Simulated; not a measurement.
# ZnSm, PBE: a self-consistent calculation at fixed positions

Program: an electronic-structure code (development build), plane waves with its own PAW datasets. The cell matches entry 1527550 of the Crystallography Open Database, at 1.043 times its volume per atom.

## Input

Lengths are in Å, energies in eV and positions fractional. Keys for the starting density, mixing and convergence are left out.

```yaml
crystal:
  lattice:
    - [3.673636, 0.0, 0.0]
    - [0.0, 3.673636, 0.0]
    - [0.0, 0.0, 3.673636]
  atoms:
    - { symbol: Zn, position: [0.5, 0.5, 0.5] }
    - { symbol: Sm, position: [0.0, 0.0, 0.0] }
kpoints:
  mp_grid: { grid: [5, 5, 5], shift: [0.5, 0.5, 0.5] }
magnetization:
  spin_polarized: false
scf:
  occupations: { method: fermi_dirac }
  lower_state_search: "off"
hamiltonian:
  pseudopotentials: { kind: paw }
  xc: pbe
basis:
  ecutwfc: 420
```

## Result

- Free energy: -11559.7607 eV per cell, -5779.8804 eV per atom (its zero depends on the PAW datasets)
- Energy extrapolated to zero smearing: -11559.3710 eV per cell
- Valence electrons: 28
- k-points at the start of the run: 10
- Spin: not polarised

Electrons near each atom are the smooth valence density's integral over a sphere (radii in Å: Zn 1.40, Sm 1.40). The spheres may overlap, only waves up to 11 Å⁻¹ are summed, and the values aren't ionic charges.

| Atom | Electrons |
|---|---|
| Zn 1 | 11.22 |
| Sm 2 | 13.66 |

Long-wave Fourier components of the smooth valence density, as its integral over the cell times exp(-iG·r), in electrons:

| h k l | d, Å | Re | Im |
|---|---|---|---|
| 0 0 1 | 3.674 | 0.90 | 0.00 |
| 0 1 0 | 3.674 | 0.90 | 0.00 |
| 1 0 0 | 3.674 | 0.90 | 0.00 |
| 0 1 1 | 2.598 | 15.1 | 0.00 |
| 0 1 -1 | 2.598 | 15.1 | 0.00 |
| 1 0 1 | 2.598 | 15.1 | 0.00 |
| 1 0 -1 | 2.598 | 15.1 | 0.00 |
| 1 1 0 | 2.598 | 15.1 | 0.00 |
| 1 -1 0 | 2.598 | 15.1 | 0.00 |
| 1 1 1 | 2.121 | -0.87 | 0.00 |
| 1 1 -1 | 2.121 | -0.87 | 0.00 |
| 1 -1 1 | 2.121 | -0.87 | 0.00 |
| 1 -1 -1 | 2.121 | -0.87 | 0.00 |
| 0 0 2 | 1.837 | 10.2 | 0.00 |

This state isn't known to be the ground state.
